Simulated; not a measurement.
# I4Gd4Co2, a composed functional: a self-consistent calculation at fixed positions

Program: an electronic-structure code (development build), plane waves with its own PAW datasets. The cell is a known structure type with other elements put in, at an estimated volume. It was generated, and needn't be a real material.

## Input

Lengths are in Å, energies in eV and positions fractional. Keys for the starting density, mixing and convergence are left out.

```yaml
crystal:
  lattice:
    - [0.0, 4.90053, 0.0]
    - [6.217503, -2.450265, 0.0]
    - [-0.447076, 2.450265, -10.367411]
  atoms:
    - { symbol: I, position: [0.3495, 0.2641, 0.5651] }
    - { symbol: I, position: [0.6505, 0.7359, 0.4349] }
    - { symbol: Gd, position: [0.18848, 0.27187, 0.89491] }
    - { symbol: Gd, position: [0.81152, 0.72813, 0.10509] }
    - { symbol: Gd, position: [0.99928, 0.67198, 0.67342] }
    - { symbol: Gd, position: [0.00072, 0.32802, 0.32658] }
    - { symbol: Co, position: [0.2726, 0.9222, 0.377] }
    - { symbol: Co, position: [0.7274, 0.0778, 0.623] }
    - { symbol: I, position: [0.497, 0.8693, 0.8753] }
    - { symbol: I, position: [0.503, 0.1307, 0.1247] }
kpoints:
  mp_grid: { grid: [4, 3, 2], shift: [0.0, 0.0, 0.0] }
magnetization:
  spin_polarized: false
scf:
  occupations: { method: fermi_dirac, width: 0.0685 }
  lower_state_search: standard
hamiltonian:
  pseudopotentials: { kind: paw }
  xc: { exchange: r2scan, correlation: pbesol }
basis:
  ecutwfc: 500
```

## Result

- Free energy: -77821.6685 eV per cell, -7782.1668 eV per atom (its zero depends on the PAW datasets)
- Energy extrapolated to zero smearing: -77821.5800 eV per cell
- Valence electrons: 174
- k-points at the start of the run: 14
- Spin: not polarised

Electrons near each atom are the smooth valence density's integral over a sphere (radii in Å: I 1.40, Gd 1.40, Co 1.39). The spheres may overlap, only waves up to 11 Å⁻¹ are summed, and the values aren't ionic charges.

| Atom | Electrons |
|---|---|
| I 1 | 15.11 |
| I 2 | 15.11 |
| Gd 3 | 15.79 |
| Gd 4 | 15.79 |
| Gd 5 | 15.80 |
| Gd 6 | 15.80 |
| Co 7 | 16.26 |
| Co 8 | 16.26 |
| I 9 | 15.15 |
| I 10 | 15.15 |

Long-wave Fourier components of the smooth valence density, as its integral over the cell times exp(-iG·r), in electrons:

| h k l | d, Å | Re | Im |
|---|---|---|---|
| 0 0 1 | 10.367 | -19.3 | 0.00 |
| 0 1 0 | 6.212 | 26.6 | 0.00 |
| 0 1 -1 | 5.433 | -2.12 | 0.00 |
| 0 1 1 | 5.230 | 1.21 | 0.00 |
| 0 0 2 | 5.184 | 10.5 | 0.00 |
| 1 0 0 | 4.467 | -8.17 | 0.00 |
| 1 -1 1 | 4.467 | -8.16 | 0.00 |
| 1 0 1 | 4.438 | -2.58 | 0.00 |
| 1 -1 0 | 4.438 | -2.58 | 0.00 |
| 0 1 -2 | 4.067 | 11.5 | 0.00 |
| 0 1 2 | 3.898 | -1.04 | 0.00 |
| 1 0 -1 | 3.833 | -8.00 | 0.00 |
| 1 -1 2 | 3.833 | -8.00 | 0.00 |
| 1 0 2 | 3.778 | 14.6 | 0.00 |

This state isn't known to be the ground state.
